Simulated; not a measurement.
# Au4La4Sb4, PBE: a self-consistent calculation at fixed positions

Program: an electronic-structure code (development build), plane waves with its own PAW datasets. The cell is a slab in vacuum. It was generated, and needn't be a real material.

## Input

Lengths are in Å, energies in eV and positions fractional. Keys for the starting density, mixing and convergence are left out.

```yaml
crystal:
  lattice:
    - [7.792923, 0.0, 0.0]
    - [-0.020087, 4.634271, 0.0]
    - [0.0, 0.0, 15.774622]
  atoms:
    - { symbol: Au, position: [0.241413, 0.575438, 0.130031] }
    - { symbol: Au, position: [0.247173, 0.081878, 0.382072] }
    - { symbol: Au, position: [0.743389, 0.076789, 0.212421] }
    - { symbol: Au, position: [0.758245, 0.599609, 0.46628] }
    - { symbol: La, position: [0.991758, 0.086862, 0.042009] }
    - { symbol: La, position: [0.99768, 0.580281, 0.295489] }
    - { symbol: La, position: [0.500869, 0.075301, 0.043232] }
    - { symbol: La, position: [0.503141, 0.579404, 0.29912] }
    - { symbol: Sb, position: [0.756721, 0.57959, 0.127008] }
    - { symbol: Sb, position: [0.749501, 0.080054, 0.385126] }
    - { symbol: Sb, position: [0.247526, 0.08174, 0.212282] }
    - { symbol: Sb, position: [0.253616, 0.567533, 0.466969] }
kpoints:
  mp_grid: { grid: [3, 4, 1], shift: [0.5, 0.5, 0.0] }
magnetization:
  spin_polarized: false
scf:
  occupations: { method: fermi_dirac }
  lower_state_search: "off"
hamiltonian:
  pseudopotentials: { kind: paw }
  xc: pbe
basis:
  ecutwfc: 420
```

## Result

- Free energy: -103540.7147 eV per cell, -8628.3929 eV per atom (its zero depends on the PAW datasets)
- Energy extrapolated to zero smearing: -103540.5466 eV per cell
- Valence electrons: 180
- k-points at the start of the run: 6
- Spin: not polarised

Electrons near each atom are the smooth valence density's integral over a sphere (radii in Å: Au 1.40, La 1.40, Sb 1.40). The spheres may overlap, only waves up to 11 Å⁻¹ are summed, and the values aren't ionic charges.

| Atom | Electrons |
|---|---|
| Au 1 | 17.94 |
| Au 2 | 17.96 |
| Au 3 | 18.01 |
| Au 4 | 17.81 |
| La 5 | 8.19 |
| La 6 | 8.24 |
| La 7 | 8.17 |
| La 8 | 8.23 |
| Sb 9 | 13.30 |
| Sb 10 | 13.27 |
| Sb 11 | 13.35 |
| Sb 12 | 13.11 |

Long-wave Fourier components of the smooth valence density, as its integral over the cell times exp(-iG·r), in electrons:

| h k l | d, Å | Re | Im |
|---|---|---|---|
| 0 0 1 | 15.775 | -12.6 | -111 |
| 0 0 2 | 7.887 | 3.17 | -1.12 |
| 1 0 0 | 7.793 | 1.87 | 0.65 |
| 1 0 1 | 6.987 | -0.40 | -3.09 |
| 1 0 -1 | 6.987 | 1.09 | -1.32 |
| 1 0 2 | 5.543 | 0.94 | 0.04 |
| 1 0 -2 | 5.543 | 0.56 | 1.85 |
| 0 0 3 | 5.258 | -24.0 | -38.7 |
| 0 1 0 | 4.634 | 0.03 | 0.43 |
| 0 1 1 | 4.446 | 3.57 | -14.5 |
| 0 1 -1 | 4.446 | 13.2 | 2.60 |
| 1 0 3 | 4.359 | -5.64 | -5.39 |
| 1 0 -3 | 4.359 | 3.40 | -2.97 |
| 0 1 2 | 3.996 | -11.7 | 25.0 |

This state isn't known to be the ground state.
